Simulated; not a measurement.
# Mg6Au2, r2SCAN: a self-consistent calculation at fixed positions

Program: an electronic-structure code (development build), plane waves with its own PAW datasets. The cell matches entry 1510237 of the Crystallography Open Database, at 0.980 times its volume per atom.

## Input

Lengths are in Å, energies in eV and positions fractional. Keys for the starting density, mixing and convergence are left out.

```yaml
crystal:
  lattice:
    - [4.60947212, 0.0, 0.0]
    - [-2.30473606, 3.99192206, 0.0]
    - [0.0, 0.0, 8.40433925]
  atoms:
    - { symbol: Mg, position: [0.3333, 0.6667, 0.583] }
    - { symbol: Mg, position: [0.6666, 0.3333, 0.083] }
    - { symbol: Mg, position: [0.3333, 0.6667, 0.917] }
    - { symbol: Mg, position: [0.6667, 0.3334, 0.417] }
    - { symbol: Au, position: [0.0, 0.0, 0.25] }
    - { symbol: Au, position: [0.0, 0.0, 0.75] }
    - { symbol: Mg, position: [0.3333, 0.6667, 0.25] }
    - { symbol: Mg, position: [0.6666, 0.3333, 0.75] }
kpoints:
  mp_grid: { grid: [5, 5, 2], shift: [0.0, 0.0, 0.5] }
magnetization:
  spin_polarized: false
scf:
  occupations: { method: fermi_dirac, width: 0.1088 }
  lower_state_search: "off"
hamiltonian:
  pseudopotentials: { kind: paw }
  xc: r2scan
basis:
  ecutwfc: 500
```

## Result

- Free energy: -37886.3673 eV per cell, -4735.7959 eV per atom (its zero depends on the PAW datasets)
- Energy extrapolated to zero smearing: -37886.3195 eV per cell
- Valence electrons: 98
- k-points at the start of the run: 25
- Spin: not polarised

Electrons near each atom are the smooth valence density's integral over a sphere (radii in Å: Mg 1.40, Au 1.40). The spheres may overlap, only waves up to 11 Å⁻¹ are summed, and the values aren't ionic charges.

| Atom | Electrons |
|---|---|
| Mg 1 | 8.97 |
| Mg 2 | 8.97 |
| Mg 3 | 8.97 |
| Mg 4 | 8.97 |
| Au 5 | 17.93 |
| Au 6 | 17.93 |
| Mg 7 | 9.24 |
| Mg 8 | 9.24 |

Long-wave Fourier components of the smooth valence density, as its integral over the cell times exp(-iG·r), in electrons:

| h k l | d, Å | Re | Im |
|---|---|---|---|
| 0 0 2 | 4.202 | -29.4 | 0.00 |
| 0 1 0 | 3.992 | 4.93 | 0.00 |
| 1 0 0 | 3.992 | 4.93 | -0.01 |
| 1 -1 0 | 3.992 | 4.92 | -0.01 |
| 0 1 1 | 3.606 | 0.12 | 0.00 |
| 0 1 -1 | 3.606 | -0.12 | 0.00 |
| 1 0 1 | 3.606 | -0.12 | 0.00 |
| 1 0 -1 | 3.606 | 0.12 | 0.00 |
| 1 -1 1 | 3.606 | 0.12 | 0.00 |
| 1 -1 -1 | 3.606 | -0.12 | 0.00 |
| 0 1 2 | 2.894 | -22.6 | 0.00 |
| 0 1 -2 | 2.894 | -22.6 | 0.00 |
| 1 0 2 | 2.894 | -22.6 | 0.00 |
| 1 0 -2 | 2.894 | -22.6 | 0.00 |

This state isn't known to be the ground state.
